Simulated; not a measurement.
# Ge4K4, r2SCAN0: a self-consistent calculation at fixed positions

Program: an electronic-structure code (development build), plane waves with its own PAW datasets. The cell is a known structure type with other elements put in, at an estimated volume. It was generated, and needn't be a real material.

## Input

Lengths are in Å, energies in eV and positions fractional. Keys for the starting density, mixing and convergence are left out.

```yaml
crystal:
  lattice:
    - [4.826981, 0.0, 0.0]
    - [0.0, 11.719462, 0.0]
    - [0.0, 0.0, 4.097321]
  atoms:
    - { symbol: Ge, position: [0.106, 0.121, 0.25] }
    - { symbol: Ge, position: [0.894, 0.879, 0.75] }
    - { symbol: Ge, position: [0.606, 0.379, 0.75] }
    - { symbol: Ge, position: [0.394, 0.621, 0.25] }
    - { symbol: K, position: [0.503, 0.852, 0.25] }
    - { symbol: K, position: [0.497, 0.148, 0.75] }
    - { symbol: K, position: [0.003, 0.648, 0.75] }
    - { symbol: K, position: [0.997, 0.352, 0.25] }
kpoints:
  mp_grid: { grid: [3, 1, 3], shift: [0, 0, 0] }
magnetization:
  spin_polarized: false
scf:
  occupations: { method: fermi_dirac, width: 0.0944 }
hamiltonian:
  pseudopotentials: { kind: paw }
  xc: r2scan0
basis:
  ecutwfc: 500
```

## Result

The hybrid ran on the mesh above. Its free energy and density were then corrected to a 4×2×5 mesh, by adding the change that an r2SCAN run showed between the two meshes.

- Free energy: -23367.4318 eV per cell, -2920.9290 eV per atom (its zero depends on the PAW datasets)
- Valence electrons: 92
- k-points at the start of the run: 4
- Spin: not polarised

Electrons near each atom are the smooth valence density's integral over a sphere (radii in Å: Ge 1.40, K 1.40). The spheres may overlap, only waves up to 11 Å⁻¹ are summed, and the values aren't ionic charges.

| Atom | Electrons |
|---|---|
| Ge 1 | 12.57 |
| Ge 2 | 12.57 |
| Ge 3 | 12.57 |
| Ge 4 | 12.57 |
| K 5 | 8.00 |
| K 6 | 8.00 |
| K 7 | 8.00 |
| K 8 | 8.00 |

Long-wave Fourier components of the smooth valence density, as its integral over the cell times exp(-iG·r), in electrons:

| h k l | d, Å | Re | Im |
|---|---|---|---|
| 0 2 0 | 5.860 | -5.89 | 0.00 |
| 1 1 0 | 4.463 | 10.6 | 0.00 |
| 1 -1 0 | 4.463 | 10.6 | 0.00 |
| 1 2 0 | 3.726 | -26.9 | 0.00 |
| 1 -2 0 | 3.726 | 26.9 | 0.00 |
| 0 2 1 | 3.358 | -19.7 | 0.00 |
| 0 2 -1 | 3.358 | 19.7 | 0.00 |
| 1 0 1 | 3.124 | -24.0 | 0.00 |
| 1 0 -1 | 3.124 | 24.0 | 0.00 |
| 1 3 0 | 3.037 | -0.72 | 0.00 |
| 1 -3 0 | 3.037 | -0.72 | 0.00 |
| 1 1 1 | 3.018 | -37.0 | 0.00 |
| 1 1 -1 | 3.018 | 37.0 | 0.00 |
| 1 -1 1 | 3.018 | 37.0 | 0.00 |

This state isn't known to be the ground state.
